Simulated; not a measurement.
# Nb2Ge2Li4S8, r2SCAN: a self-consistent calculation at fixed positions

Program: an electronic-structure code (development build), plane waves with its own PAW datasets. The cell is a known structure type with other elements put in, at an estimated volume. It was generated, and needn't be a real material.

## Input

Lengths are in Å, energies in eV and positions fractional. Keys for the starting density, mixing and convergence are left out.

```yaml
crystal:
  lattice:
    - [7.659306, 0.0, 0.0]
    - [0.0, 6.780665, 0.0]
    - [0.0, 0.0, 6.30452]
  atoms:
    - { symbol: Nb, position: [0.0, 0.85255, 0.37172] }
    - { symbol: Nb, position: [0.5, 0.14745, 0.87172] }
    - { symbol: Ge, position: [0.5, 0.82613, 0.37507] }
    - { symbol: Ge, position: [0.0, 0.17387, 0.87507] }
    - { symbol: Li, position: [0.7546, 0.6689, 0.877] }
    - { symbol: Li, position: [0.7454, 0.3311, 0.377] }
    - { symbol: Li, position: [0.2454, 0.6689, 0.877] }
    - { symbol: Li, position: [0.2546, 0.3311, 0.377] }
    - { symbol: S, position: [0.0, 0.86589, 0.77174] }
    - { symbol: S, position: [0.5, 0.13411, 0.27174] }
    - { symbol: S, position: [0.72929, 0.66872, 0.25376] }
    - { symbol: S, position: [0.77071, 0.33128, 0.75376] }
    - { symbol: S, position: [0.27071, 0.66872, 0.25376] }
    - { symbol: S, position: [0.22929, 0.33128, 0.75376] }
    - { symbol: S, position: [0.5, 0.80719, 0.72108] }
    - { symbol: S, position: [0.0, 0.19281, 0.22108] }
kpoints:
  mp_grid: { grid: [3, 3, 3], shift: [0.5, 0.0, 0.5] }
magnetization:
  spin_polarized: false
scf:
  occupations: { method: gaussian, width: 0.2387 }
  lower_state_search: "off"
hamiltonian:
  pseudopotentials: { kind: paw }
  xc: r2scan
basis:
  ecutwfc: 500
```

## Result

- Free energy: -25811.9663 eV per cell, -1613.2479 eV per atom (its zero depends on the PAW datasets)
- Energy extrapolated to zero smearing: -25811.8066 eV per cell
- Valence electrons: 114
- k-points at the start of the run: 8
- Spin: not polarised

Electrons near each atom are the smooth valence density's integral over a sphere (radii in Å: Nb 1.40, Ge 1.40, Li 1.40, S 1.32). The spheres may overlap, only waves up to 11 Å⁻¹ are summed, and the values aren't ionic charges.

| Atom | Electrons |
|---|---|
| Nb 1 | 11.20 |
| Nb 2 | 11.20 |
| Ge 3 | 13.54 |
| Ge 4 | 13.54 |
| Li 5 | 2.93 |
| Li 6 | 2.93 |
| Li 7 | 2.93 |
| Li 8 | 2.93 |
| S 9 | 5.49 |
| S 10 | 5.49 |
| S 11 | 5.48 |
| S 12 | 5.48 |
| S 13 | 5.48 |
| S 14 | 5.48 |
| S 15 | 5.51 |
| S 16 | 5.51 |

Long-wave Fourier components of the smooth valence density, as its integral over the cell times exp(-iG·r), in electrons:

| h k l | d, Å | Re | Im |
|---|---|---|---|
| 0 1 0 | 6.781 | 20.4 | 0.00 |
| 1 1 0 | 5.077 | 0.00 | -8.69 |
| 1 -1 0 | 5.077 | 0.00 | 8.69 |
| 1 0 1 | 4.868 | 6.09 | 4.97 |
| 1 0 -1 | 4.868 | 6.09 | -4.97 |
| 0 1 1 | 4.617 | 20.6 | -20.2 |
| 0 1 -1 | 4.617 | -20.6 | -20.2 |
| 1 1 1 | 3.954 | 0.93 | 1.00 |
| 1 1 -1 | 3.954 | 0.93 | -1.00 |
| 1 -1 1 | 3.954 | 0.93 | 1.00 |
| 1 -1 -1 | 3.954 | 0.93 | -1.00 |
| 2 0 0 | 3.830 | 30.3 | 0.00 |
| 0 2 0 | 3.390 | -32.5 | 0.00 |
| 2 1 0 | 3.335 | 34.6 | 0.00 |

This state isn't known to be the ground state.
